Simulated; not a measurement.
# Sr2CuN6W, PBE with spin-orbit coupling: a self-consistent calculation at fixed positions

Program: an electronic-structure code (development build), plane waves with its own PAW datasets. The cell is a known structure type with other elements put in, then strained and with its atoms displaced. It was generated, and needn't be a real material.

## Input

Lengths are in Å, energies in eV and positions fractional. Keys for the starting density, mixing and convergence are left out.

```yaml
crystal:
  lattice:
    - [0.037631, 5.359461, 0.044291]
    - [5.621982, 0.037631, -0.07091]
    - [2.884765, 2.664218, -4.130763]
  atoms:
    - { symbol: Sr, position: [0.738823, 0.245258, 0.508091] }
    - { symbol: Sr, position: [0.259968, 0.752699, 0.492561] }
    - { symbol: Cu, position: [0.987275, 0.008194, 0.001783] }
    - { symbol: "N", position: [0.279458, 0.269059, 0.450114] }
    - { symbol: "N", position: [0.712153, 0.730903, 0.547384] }
    - { symbol: W, position: [0.491007, 0.491605, 0.006393] }
    - { symbol: "N", position: [0.193034, 0.283261, 0.994713] }
    - { symbol: "N", position: [0.287936, 0.784202, 0.011353] }
    - { symbol: "N", position: [0.790456, 0.70485, 0.999879] }
    - { symbol: "N", position: [0.713183, 0.229875, 0.001603] }
kpoints:
  mp_grid: { grid: [4, 4, 5], shift: [0.5, 0.5, 0.0] }
magnetization:
  noncollinear: true
  spin_orbit: true
scf:
  occupations: { method: gaussian, width: 0.0405 }
hamiltonian:
  pseudopotentials: { kind: paw_fr }
  xc: pbe
basis:
  ecutwfc: 420
```

## Result

- Free energy: -26424.7902 eV per cell, -2642.4790 eV per atom (its zero depends on the PAW datasets)
- Energy extrapolated to zero smearing: -26424.7862 eV per cell
- Valence electrons: 83
- k-points at the start of the run: 40
- Spin: spinor wavefunctions, with every site's spin moment under 0.01 μB

Electrons near each atom are the smooth valence density's integral over a sphere (radii in Å: Sr 1.40, Cu 1.40, N 1.02, W 1.40). The spheres may overlap, only waves up to 11 Å⁻¹ are summed, and the values aren't ionic charges.

| Atom | Electrons |
|---|---|
| Sr 1 | 8.13 |
| Sr 2 | 8.15 |
| Cu 3 | 19.27 |
| N 4 | 4.87 |
| N 5 | 4.80 |
| W 6 | 13.85 |
| N 7 | 4.76 |
| N 8 | 4.75 |
| N 9 | 4.73 |
| N 10 | 4.87 |

Long-wave Fourier components of the smooth valence density, as its integral over the cell times exp(-iG·r), in electrons:

| h k l | d, Å | Re | Im |
|---|---|---|---|
| 0 1 1 | 4.699 | 4.82 | -1.44 |
| 0 1 0 | 4.586 | 5.05 | -1.53 |
| 1 0 0 | 4.526 | 4.26 | 0.82 |
| 1 0 1 | 4.457 | 6.31 | 1.22 |
| 0 0 1 | 4.116 | 21.5 | -0.80 |
| 1 1 1 | 3.906 | 20.2 | -0.40 |
| 1 -1 0 | 3.851 | 19.5 | 2.10 |
| 1 -1 -1 | 2.855 | 22.5 | 1.64 |
| 1 1 2 | 2.841 | 22.6 | -1.47 |
| 1 1 0 | 2.825 | 22.7 | 0.22 |
| 0 2 1 | 2.810 | 24.0 | -0.77 |
| 1 -1 1 | 2.771 | 21.5 | 1.32 |
| 2 0 1 | 2.679 | 23.5 | 2.54 |
| 0 1 2 | 2.492 | 9.68 | -1.04 |

A later search on this cell and these settings reached a state 6.7 meV per atom lower, so the state above isn't the ground state.
